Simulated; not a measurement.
# Pd4Sc4Pt4, r2SCAN: a self-consistent calculation at fixed positions

Program: an electronic-structure code (development build), plane waves with its own PAW datasets. The cell is a known structure type with other elements put in, then strained and with its atoms displaced. It was generated, and needn't be a real material.

## Input

Lengths are in Å, energies in eV and positions fractional. Keys for the starting density, mixing and convergence are left out.

```yaml
crystal:
  lattice:
    - [6.306513, -0.055749, -0.014888]
    - [-0.033055, 3.711658, 0.003256]
    - [-0.017063, 0.006294, 7.180427]
  atoms:
    - { symbol: Pd, position: [0.754868, 0.222875, 0.627421] }
    - { symbol: Pd, position: [0.7474, 0.741377, 0.141486] }
    - { symbol: Pd, position: [0.262907, 0.240487, 0.867839] }
    - { symbol: Pd, position: [0.246516, 0.75424, 0.368995] }
    - { symbol: Sc, position: [0.047618, 0.23655, 0.200781] }
    - { symbol: Sc, position: [0.497978, 0.746697, 0.676043] }
    - { symbol: Sc, position: [0.526513, 0.272506, 0.339795] }
    - { symbol: Sc, position: [0.97148, 0.743435, 0.822114] }
    - { symbol: Pt, position: [0.168811, 0.256839, 0.56753] }
    - { symbol: Pt, position: [0.363377, 0.671072, 0.067363] }
    - { symbol: Pt, position: [0.639831, 0.26684, 0.941565] }
    - { symbol: Pt, position: [0.84428, 0.751601, 0.43481] }
kpoints:
  mp_grid: { grid: [3, 5, 3], shift: [0.0, 0.0, 0.5] }
magnetization:
  spin_polarized: false
scf:
  occupations: { method: fermi_dirac }
  lower_state_search: "off"
hamiltonian:
  pseudopotentials: { kind: paw }
  xc: r2scan
basis:
  ecutwfc: 500
```

## Result

- Free energy: -86652.0357 eV per cell, -7221.0030 eV per atom (its zero depends on the PAW datasets)
- Energy extrapolated to zero smearing: -86651.9322 eV per cell
- Valence electrons: 188
- k-points at the start of the run: 23
- Spin: not polarised

Electrons near each atom are the smooth valence density's integral over a sphere (radii in Å: Pd 1.40, Sc 1.40, Pt 1.40). The spheres may overlap, only waves up to 11 Å⁻¹ are summed, and the values aren't ionic charges.

| Atom | Electrons |
|---|---|
| Pd 1 | 18.30 |
| Pd 2 | 18.35 |
| Pd 3 | 18.41 |
| Pd 4 | 18.33 |
| Sc 5 | 9.98 |
| Sc 6 | 10.06 |
| Sc 7 | 10.07 |
| Sc 8 | 9.84 |
| Pt 9 | 17.75 |
| Pt 10 | 17.83 |
| Pt 11 | 17.71 |
| Pt 12 | 17.87 |

Long-wave Fourier components of the smooth valence density, as its integral over the cell times exp(-iG·r), in electrons:

| h k l | d, Å | Re | Im |
|---|---|---|---|
| 0 0 1 | 7.180 | -3.27 | -1.57 |
| 1 0 0 | 6.306 | -5.09 | -0.08 |
| 1 0 -1 | 4.749 | -18.2 | 0.35 |
| 1 0 1 | 4.727 | -18.4 | -1.86 |
| 0 1 0 | 3.711 | -6.09 | -1.21 |
| 0 0 2 | 3.590 | 11.3 | 1.21 |
| 0 1 1 | 3.299 | 23.6 | 3.31 |
| 0 1 -1 | 3.295 | -37.5 | -4.44 |
| 1 -1 0 | 3.224 | 10.8 | 1.51 |
| 1 1 0 | 3.174 | 0.32 | 5.95 |
| 2 0 0 | 3.153 | -38.0 | -0.75 |
| 1 0 -2 | 3.126 | -22.6 | -0.88 |
| 1 0 2 | 3.114 | 13.5 | 1.41 |
| 1 -1 -1 | 2.945 | 3.48 | 1.70 |

This state isn't known to be the ground state.
